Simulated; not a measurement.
# SbNiMn, r2SCAN with spin-orbit coupling: a self-consistent calculation at fixed positions

Program: an electronic-structure code (development build), plane waves with its own PAW datasets. The cell is a known structure type with other elements put in, at an estimated volume. It was generated, and needn't be a real material.

## Input

Lengths are in Å, energies in eV and positions fractional. Keys for the starting density, mixing and convergence are left out.

```yaml
crystal:
  lattice:
    - [0.0, 2.998816, 2.998816]
    - [2.998816, 0.0, 2.998816]
    - [2.998816, 2.998816, 0.0]
  atoms:
    - { symbol: Sb, position: [0.0, 0.0, 0.0] }
    - { symbol: Ni, position: [0.25, 0.25, 0.25] }
    - { symbol: Mn, position: [0.5, 0.5, 0.5] }
kpoints:
  mp_grid: { grid: [5, 5, 5], shift: [0.0, 0.0, 0.0] }
magnetization:
  noncollinear: true
  spin_orbit: true
scf:
  occupations: { method: fermi_dirac }
hamiltonian:
  pseudopotentials: { kind: paw_fr }
  xc: r2scan
basis:
  ecutwfc: 500
```

## Result

- Free energy: -16233.1133 eV per cell, -5411.0378 eV per atom (its zero depends on the PAW datasets)
- Energy extrapolated to zero smearing: -16232.9798 eV per cell
- Valence electrons: 48
- k-points at the start of the run: 10
- Spin: spinor wavefunctions, with every site's spin moment under 0.01 μB

Electrons near each atom are the smooth valence density's integral over a sphere (radii in Å: Sb 1.40, Ni 1.38, Mn 1.40). The spheres may overlap, only waves up to 11 Å⁻¹ are summed, and the values aren't ionic charges.

| Atom | Electrons |
|---|---|
| Sb 1 | 13.21 |
| Ni 2 | 17.90 |
| Mn 3 | 14.27 |

Long-wave Fourier components of the smooth valence density, as its integral over the cell times exp(-iG·r), in electrons:

| h k l | d, Å | Re | Im |
|---|---|---|---|
| 0 1 0 | 3.463 | -1.38 | -14.5 |
| 1 0 0 | 3.463 | -1.38 | -14.5 |
| 1 1 1 | 3.463 | -1.38 | 14.5 |
| 0 0 1 | 3.463 | -1.38 | -14.5 |
| 0 1 1 | 2.999 | 5.59 | 0.00 |
| 1 0 1 | 2.999 | 5.59 | 0.00 |
| 1 1 0 | 2.999 | 5.59 | 0.00 |
| 1 2 1 | 2.120 | 25.2 | 0.00 |
| 2 1 1 | 2.120 | 25.2 | 0.00 |
| 0 1 -1 | 2.120 | 25.2 | 0.00 |
| 1 0 -1 | 2.120 | 25.2 | 0.00 |
| 1 1 2 | 2.120 | 25.2 | 0.00 |
| 1 -1 0 | 2.120 | 25.2 | 0.00 |
| 1 2 2 | 1.808 | -1.60 | -9.49 |

A later search on this cell and these settings reached a lower state, so the state above isn't the ground state.
